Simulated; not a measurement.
# Sb6Pd3, a composed functional: a self-consistent calculation at fixed positions

Program: an electronic-structure code (development build), plane waves with its own PAW datasets. The cell is a known structure type with other elements put in, at an estimated volume. It was generated, and needn't be a real material.

## Input

Lengths are in Å, energies in eV and positions fractional. Keys for the starting density, mixing and convergence are left out.

```yaml
crystal:
  lattice:
    - [0.0, 3.875067, 0.0]
    - [9.612142, -1.937533, 0.0]
    - [0.039566, 0.0, -5.151851]
  atoms:
    - { symbol: Sb, position: [0.4557, 0.9114, 0.2225] }
    - { symbol: Sb, position: [0.5443, 0.0886, 0.7775] }
    - { symbol: Sb, position: [0.8788, 0.7576, 0.7139] }
    - { symbol: Sb, position: [0.1212, 0.2424, 0.2861] }
    - { symbol: Sb, position: [0.7806, 0.5612, 0.2402] }
    - { symbol: Sb, position: [0.2194, 0.4388, 0.7598] }
    - { symbol: Pd, position: [0.3405, 0.681, 0.9979] }
    - { symbol: Pd, position: [0.6595, 0.319, 0.0021] }
    - { symbol: Pd, position: [0.0, 0.0, 0.5] }
kpoints:
  mp_grid: { grid: [5, 2, 4], shift: [0.0, 0.0, 0.0] }
magnetization:
  spin_polarized: false
scf:
  occupations: { method: fermi_dirac }
  lower_state_search: "off"
hamiltonian:
  pseudopotentials: { kind: paw }
  xc: { exchange: r2scan, correlation: pbe }
basis:
  ecutwfc: 500
```

## Result

- Free energy: -59949.1711 eV per cell, -6661.0190 eV per atom (its zero depends on the PAW datasets)
- Energy extrapolated to zero smearing: -59949.1014 eV per cell
- Valence electrons: 144
- k-points at the start of the run: 22
- Spin: not polarised

Electrons near each atom are the smooth valence density's integral over a sphere (radii in Å: Sb 1.40, Pd 1.40). The spheres may overlap, only waves up to 11 Å⁻¹ are summed, and the values aren't ionic charges.

| Atom | Electrons |
|---|---|
| Sb 1 | 13.28 |
| Sb 2 | 13.28 |
| Sb 3 | 13.23 |
| Sb 4 | 13.23 |
| Sb 5 | 13.20 |
| Sb 6 | 13.20 |
| Pd 7 | 17.85 |
| Pd 8 | 17.85 |
| Pd 9 | 17.83 |

Long-wave Fourier components of the smooth valence density, as the integral over the cell of the density times exp(-iG·r), in electrons:

| h k l | d, Å | Re | Im |
|---|---|---|---|
| 0 1 0 | 9.612 | 1.88 | 0.00 |
| 0 0 1 | 5.152 | 15.6 | 0.00 |
| 0 2 0 | 4.806 | -0.54 | 0.00 |
| 0 1 1 | 4.555 | -27.4 | 0.00 |
| 0 1 -1 | 4.526 | -23.1 | 0.00 |
| 1 0 0 | 3.799 | -2.06 | 0.00 |
| 1 -1 0 | 3.799 | -2.07 | 0.00 |
| 0 2 1 | 3.528 | -20.9 | 0.00 |
| 0 2 -1 | 3.501 | -25.1 | 0.00 |
| 1 1 0 | 3.316 | 1.64 | 0.00 |
| 1 -2 0 | 3.316 | 1.64 | 0.00 |
| 0 3 0 | 3.204 | 23.9 | 0.00 |
| 1 0 1 | 3.060 | -29.4 | 0.00 |
| 1 -1 -1 | 3.060 | -29.4 | 0.00 |

This state isn't known to be the ground state.
